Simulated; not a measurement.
# Sc2Ru2As2F2, a composed functional: a self-consistent calculation at fixed positions

Program: an electronic-structure code (development build), plane waves with its own PAW datasets. The cell is a known structure type with other elements put in, at an estimated volume. It was generated, and needn't be a real material.

## Input

Lengths are in Å, energies in eV and positions fractional. Keys for the starting density, mixing and convergence are left out.

```yaml
crystal:
  lattice:
    - [3.90388, 0.0, 0.0]
    - [0.0, 3.90388, 0.0]
    - [0.0, 0.0, 7.827369]
  atoms:
    - { symbol: Sc, position: [0.25, 0.25, 0.13338] }
    - { symbol: Sc, position: [0.75, 0.75, 0.86662] }
    - { symbol: Ru, position: [0.75, 0.25, 0.5] }
    - { symbol: Ru, position: [0.25, 0.75, 0.5] }
    - { symbol: As, position: [0.25, 0.25, 0.6664] }
    - { symbol: As, position: [0.75, 0.75, 0.3336] }
    - { symbol: F, position: [0.75, 0.25, 0.0] }
    - { symbol: F, position: [0.25, 0.75, 0.0] }
kpoints:
  mp_grid: { grid: [5, 5, 3], shift: [0.0, 0.0, 0.5] }
magnetization:
  spin_polarized: false
scf:
  occupations: { method: fermi_dirac }
  lower_state_search: "off"
hamiltonian:
  pseudopotentials: { kind: paw }
  xc: { exchange: rpw86, correlation: lyp }
basis:
  ecutwfc: 420
```

## Result

- Free energy: -27565.3977 eV per cell, -3445.6747 eV per atom (its zero depends on the PAW datasets)
- Energy extrapolated to zero smearing: -27565.2989 eV per cell
- Valence electrons: 98
- k-points at the start of the run: 12
- Spin: not polarised

Electrons near each atom are the smooth valence density's integral over a sphere (radii in Å: Sc 1.40, Ru 1.40, As 1.40, F 0.96). The spheres may overlap, only waves up to 11 Å⁻¹ are summed, and the values aren't ionic charges.

| Atom | Electrons |
|---|---|
| Sc 1 | 9.56 |
| Sc 2 | 9.56 |
| Ru 3 | 15.69 |
| Ru 4 | 15.69 |
| As 5 | 14.83 |
| As 6 | 14.83 |
| F 7 | 6.78 |
| F 8 | 6.78 |

Long-wave Fourier components of the smooth valence density, as its integral over the cell times exp(-iG·r), in electrons:

| h k l | d, Å | Re | Im |
|---|---|---|---|
| 0 0 1 | 7.827 | -17.0 | 0.00 |
| 0 0 2 | 3.914 | 22.2 | 0.00 |
| 0 1 1 | 3.494 | 8.62 | 0.00 |
| 0 1 -1 | 3.494 | -8.62 | 0.00 |
| 1 0 1 | 3.494 | 8.62 | 0.00 |
| 1 0 -1 | 3.494 | -8.62 | 0.00 |
| 0 1 2 | 2.764 | -28.2 | 0.00 |
| 0 1 -2 | 2.764 | 28.2 | 0.00 |
| 1 0 2 | 2.764 | -28.2 | 0.00 |
| 1 0 -2 | 2.764 | 28.2 | 0.00 |
| 1 1 0 | 2.760 | -2.53 | 0.00 |
| 1 -1 0 | 2.760 | 2.53 | 0.00 |
| 0 0 3 | 2.609 | 2.45 | 0.00 |
| 1 1 1 | 2.603 | -5.16 | 0.00 |

This state isn't known to be the ground state.
